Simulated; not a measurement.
# Cd2Rh2, PBE: a self-consistent calculation at fixed positions

Program: an electronic-structure code (development build), plane waves with its own PAW datasets. The cell is a known structure type with other elements put in, at an estimated volume. It was generated, and needn't be a real material.

## Input

Lengths are in Å, energies in eV and positions fractional. Keys for the starting density, mixing and convergence are left out.

```yaml
crystal:
  lattice:
    - [3.953713, 0.0, 0.0]
    - [-1.976856, 3.424018, 0.0]
    - [0.0, 0.0, 6.416922]
  atoms:
    - { symbol: Cd, position: [0.66667, 0.33333, 0.0] }
    - { symbol: Cd, position: [0.33334, 0.66667, 0.5] }
    - { symbol: Rh, position: [0.66667, 0.33333, 0.375] }
    - { symbol: Rh, position: [0.33334, 0.66667, 0.875] }
kpoints:
  mp_grid: { grid: [5, 5, 3], shift: [0.0, 0.0, 0.5] }
magnetization:
  spin_polarized: false
scf:
  occupations: { method: fermi_dirac }
  lower_state_search: "off"
hamiltonian:
  pseudopotentials: { kind: paw }
  xc: pbe
basis:
  ecutwfc: 420
```

## Result

- Free energy: -29309.0442 eV per cell, -7327.2610 eV per atom (its zero depends on the PAW datasets)
- Energy extrapolated to zero smearing: -29308.9704 eV per cell
- Valence electrons: 74
- k-points at the start of the run: 10
- Spin: not polarised

Electrons near each atom are the smooth valence density's integral over a sphere (radii in Å: Cd 1.40, Rh 1.40). The spheres may overlap, only waves up to 11 Å⁻¹ are summed, and the values aren't ionic charges.

| Atom | Electrons |
|---|---|
| Cd 1 | 19.23 |
| Cd 2 | 19.23 |
| Rh 3 | 16.41 |
| Rh 4 | 16.41 |

Long-wave Fourier components of the smooth valence density, as its integral over the cell times exp(-iG·r), in electrons:

| h k l | d, Å | Re | Im |
|---|---|---|---|
| 1 0 0 | 3.424 | -26.4 | 0.00 |
| 1 -1 0 | 3.424 | -26.4 | 0.00 |
| 0 1 0 | 3.424 | -26.4 | 0.00 |
| 0 0 2 | 3.208 | 28.0 | 22.6 |
| 0 1 1 | 3.021 | -13.2 | -10.1 |
| 0 1 -1 | 3.021 | 13.2 | -10.1 |
| 1 0 1 | 3.021 | 13.2 | 10.1 |
| 1 0 -1 | 3.021 | -13.2 | 10.1 |
| 1 -1 1 | 3.021 | -13.2 | -10.1 |
| 1 -1 -1 | 3.021 | 13.2 | -10.1 |
| 0 1 2 | 2.341 | -11.0 | -8.40 |
| 0 1 -2 | 2.341 | -11.0 | 8.40 |
| 1 0 2 | 2.341 | -11.0 | -8.40 |
| 1 0 -2 | 2.341 | -11.0 | 8.40 |

This state isn't known to be the ground state.
